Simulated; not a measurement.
# Sm2Pd2K2O6, PBE: a self-consistent calculation at fixed positions

Program: an electronic-structure code (development build), plane waves with its own PAW datasets. The cell is a slab in vacuum. It was generated, and needn't be a real material.

## Input

Lengths are in Å, energies in eV and positions fractional. Keys for the starting density, mixing and convergence are left out.

```yaml
crystal:
  lattice:
    - [3.901186, 0.0, 0.0]
    - [-1.65851, 6.345257, 0.0]
    - [0.0, 0.0, 16.542175]
  atoms:
    - { symbol: Sm, position: [0.672293, 0.386711, 0.12014] }
    - { symbol: Sm, position: [0.41527, 0.838318, 0.186596] }
    - { symbol: Pd, position: [0.059928, 0.199499, 0.251914] }
    - { symbol: Pd, position: [0.002848, 0.027471, 0.059324] }
    - { symbol: K, position: [0.446679, 0.010081, 0.399222] }
    - { symbol: K, position: [0.723778, 0.538882, 0.343316] }
    - { symbol: O, position: [0.85916, 0.737882, 0.098344] }
    - { symbol: O, position: [0.215596, 0.491978, 0.210566] }
    - { symbol: O, position: [0.519793, 0.042911, 0.069222] }
    - { symbol: O, position: [0.555958, 0.190335, 0.238726] }
    - { symbol: O, position: [0.148269, 0.323946, 0.037558] }
    - { symbol: O, position: [0.896319, 0.898836, 0.271176] }
kpoints:
  mp_grid: { grid: [5, 3, 1], shift: [0.0, 0.5, 0.0] }
magnetization:
  spin_polarized: false
scf:
  occupations: { method: fermi_dirac }
  lower_state_search: "off"
hamiltonian:
  pseudopotentials: { kind: paw }
  xc: pbe
basis:
  ecutwfc: 420
```

## Result

- Free energy: -36910.5854 eV per cell, -3075.8821 eV per atom (its zero depends on the PAW datasets)
- Energy extrapolated to zero smearing: -36909.8534 eV per cell
- Valence electrons: 122
- k-points at the start of the run: 8
- Spin: not polarised

Electrons near each atom are the smooth valence density's integral over a sphere (radii in Å: Sm 1.40, Pd 1.40, K 1.40, O 0.95). The spheres may overlap, only waves up to 11 Å⁻¹ are summed, and the values aren't ionic charges.

| Atom | Electrons |
|---|---|
| Sm 1 | 13.77 |
| Sm 2 | 13.81 |
| Pd 3 | 17.95 |
| Pd 4 | 17.91 |
| K 5 | 7.84 |
| K 6 | 7.88 |
| O 7 | 5.66 |
| O 8 | 5.67 |
| O 9 | 5.73 |
| O 10 | 5.76 |
| O 11 | 5.59 |
| O 12 | 5.67 |

Long-wave Fourier components of the smooth valence density, as its integral over the cell times exp(-iG·r), in electrons:

| h k l | d, Å | Re | Im |
|---|---|---|---|
| 0 0 1 | 16.542 | 39.1 | -86.6 |
| 0 0 2 | 8.271 | -20.2 | -35.2 |
| 0 1 0 | 6.345 | 21.3 | -17.2 |
| 0 1 1 | 5.924 | -2.97 | -18.6 |
| 0 1 -1 | 5.924 | 19.3 | 3.73 |
| 0 0 3 | 5.514 | -1.81 | -11.1 |
| 0 1 2 | 5.034 | 2.43 | -1.44 |
| 0 1 -2 | 5.034 | 8.20 | 6.41 |
| 0 1 3 | 4.162 | 11.2 | -12.6 |
| 0 1 -3 | 4.162 | 1.87 | -2.00 |
| 0 0 4 | 4.136 | 4.64 | -15.3 |
| 1 0 0 | 3.774 | 7.01 | 3.02 |
| 1 0 1 | 3.680 | 12.3 | -1.36 |
| 1 0 -1 | 3.680 | 8.82 | 3.45 |

This state isn't known to be the ground state.
